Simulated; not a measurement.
# Cs4S6, r2SCAN: a self-consistent calculation at fixed positions

Program: an electronic-structure code (development build), plane waves with its own PAW datasets. The cell is a known structure type with other elements put in, then strained and with its atoms displaced. It was generated, and needn't be a real material.

## Input

Lengths are in Å, energies in eV and positions fractional. Keys for the starting density, mixing and convergence are left out.

```yaml
crystal:
  lattice:
    - [3.802413, 5.411254, -0.011771]
    - [3.805914, -5.413715, 0.013989]
    - [-0.002292, 0.018705, -7.83941]
  atoms:
    - { symbol: Cs, position: [0.54626, 0.392252, 0.309578] }
    - { symbol: Cs, position: [0.444192, 0.611913, 0.841267] }
    - { symbol: Cs, position: [0.071297, 0.90836, 0.050384] }
    - { symbol: Cs, position: [0.903247, 0.09973, 0.543114] }
    - { symbol: S, position: [0.796402, 0.226402, 0.007957] }
    - { symbol: S, position: [0.236028, 0.807624, 0.50012] }
    - { symbol: S, position: [0.051787, 0.361705, 0.161141] }
    - { symbol: S, position: [0.912094, 0.58079, 0.665793] }
    - { symbol: S, position: [0.604851, 0.956214, 0.167095] }
    - { symbol: S, position: [0.397049, 0.071717, 0.630748] }
kpoints:
  mp_grid: { grid: [3, 3, 3], shift: [0.0, 0.5, 0.0] }
magnetization:
  spin_polarized: false
scf:
  occupations: { method: fermi_dirac, width: 0.0462 }
  lower_state_search: "off"
hamiltonian:
  pseudopotentials: { kind: paw }
  xc: r2scan
basis:
  ecutwfc: 500
```

## Result

- Free energy: -28187.2775 eV per cell, -2818.7277 eV per atom (its zero depends on the PAW datasets)
- Energy extrapolated to zero smearing: -28187.2775 eV per cell
- Valence electrons: 72
- k-points at the start of the run: 14
- Spin: not polarised

Electrons near each atom are the smooth valence density's integral over a sphere (radii in Å: Cs 1.40, S 1.32). The spheres may overlap, only waves up to 11 Å⁻¹ are summed, and the values aren't ionic charges.

| Atom | Electrons |
|---|---|
| Cs 1 | 6.71 |
| Cs 2 | 6.70 |
| Cs 3 | 6.72 |
| Cs 4 | 6.72 |
| S 5 | 5.48 |
| S 6 | 5.35 |
| S 7 | 5.49 |
| S 8 | 5.13 |
| S 9 | 5.32 |
| S 10 | 5.49 |

Long-wave Fourier components of the smooth valence density, as its integral over the cell times exp(-iG·r), in electrons:

| h k l | d, Å | Re | Im |
|---|---|---|---|
| 0 0 1 | 7.839 | 0.30 | -1.90 |
| 0 1 0 | 6.226 | 4.95 | -2.58 |
| 1 0 0 | 6.223 | 1.89 | 1.50 |
| 1 -1 0 | 5.412 | -5.75 | 0.65 |
| 0 1 -1 | 4.883 | 5.43 | 1.78 |
| 1 0 1 | 4.879 | 4.06 | 2.91 |
| 1 0 -1 | 4.869 | -1.51 | 2.10 |
| 0 1 1 | 4.868 | -8.73 | -1.40 |
| 1 -1 1 | 4.464 | 3.14 | 6.22 |
| 1 -1 -1 | 4.444 | -0.17 | 7.19 |
| 0 0 2 | 3.920 | 3.96 | -11.9 |
| 1 1 0 | 3.804 | 9.90 | -2.23 |
| 1 1 -1 | 3.423 | -1.34 | 0.75 |
| 1 1 1 | 3.422 | 4.21 | -0.85 |

This state isn't known to be the ground state.
